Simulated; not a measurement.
# Zr2Pd, PBE: a self-consistent calculation at fixed positions

Program: an electronic-structure code (development build), plane waves with its own PAW datasets. The cell is strained, with displaced atoms. It was generated, and needn't be a real material.

## Input

Lengths are in Å, energies in eV and positions fractional. Keys for the starting density, mixing and convergence are left out.

```yaml
crystal:
  lattice:
    - [0.038318, 3.35097, -0.001467]
    - [3.384028, 0.038318, 0.017572]
    - [1.682251, 1.697058, -5.531251]
  atoms:
    - { symbol: Zr, position: [0.331386, 0.349714, 0.304967] }
    - { symbol: Zr, position: [0.652183, 0.661631, 0.695298] }
    - { symbol: Pd, position: [0.016253, 0.984279, 0.006993] }
kpoints:
  mp_grid: { grid: [6, 6, 3], shift: [0.0, 0.0, 0.0] }
magnetization:
  spin_polarized: false
scf:
  occupations: { method: fermi_dirac }
  lower_state_search: "off"
hamiltonian:
  pseudopotentials: { kind: paw }
  xc: pbe
basis:
  ecutwfc: 420
```

## Result

- Free energy: -15341.9377 eV per cell, -5113.9792 eV per atom (its zero depends on the PAW datasets)
- Energy extrapolated to zero smearing: -15341.8947 eV per cell
- Valence electrons: 42
- k-points at the start of the run: 56
- Spin: not polarised

Electrons near each atom are the smooth valence density's integral over a sphere (radii in Å: Zr 1.40, Pd 1.40). The spheres may overlap, only waves up to 11 Å⁻¹ are summed, and the values aren't ionic charges.

| Atom | Electrons |
|---|---|
| Zr 1 | 9.98 |
| Zr 2 | 9.96 |
| Pd 3 | 17.36 |

Long-wave Fourier components of the smooth valence density, as the integral over the cell of the density times exp(-iG·r), in electrons:

| h k l | d, Å | Re | Im |
|---|---|---|---|
| 0 0 1 | 5.539 | 9.22 | -0.69 |
| 0 1 0 | 3.245 | 5.17 | 1.48 |
| 0 1 1 | 3.226 | 4.74 | 0.96 |
| 1 0 1 | 3.208 | 4.35 | -2.20 |
| 1 0 0 | 3.206 | 5.46 | -1.61 |
| 0 0 2 | 2.769 | 2.68 | -0.95 |
| 0 1 -1 | 2.508 | 18.7 | 1.09 |
| 1 0 2 | 2.483 | 18.2 | -1.41 |
| 0 1 2 | 2.482 | 18.4 | -0.21 |
| 1 0 -1 | 2.480 | 18.6 | -0.11 |
| 1 1 1 | 2.408 | 18.0 | -0.31 |
| 1 -1 0 | 2.354 | 17.3 | -1.10 |
| 1 1 0 | 2.214 | 5.44 | -0.08 |
| 1 1 2 | 2.203 | 6.40 | -0.80 |

This state isn't known to be the ground state.
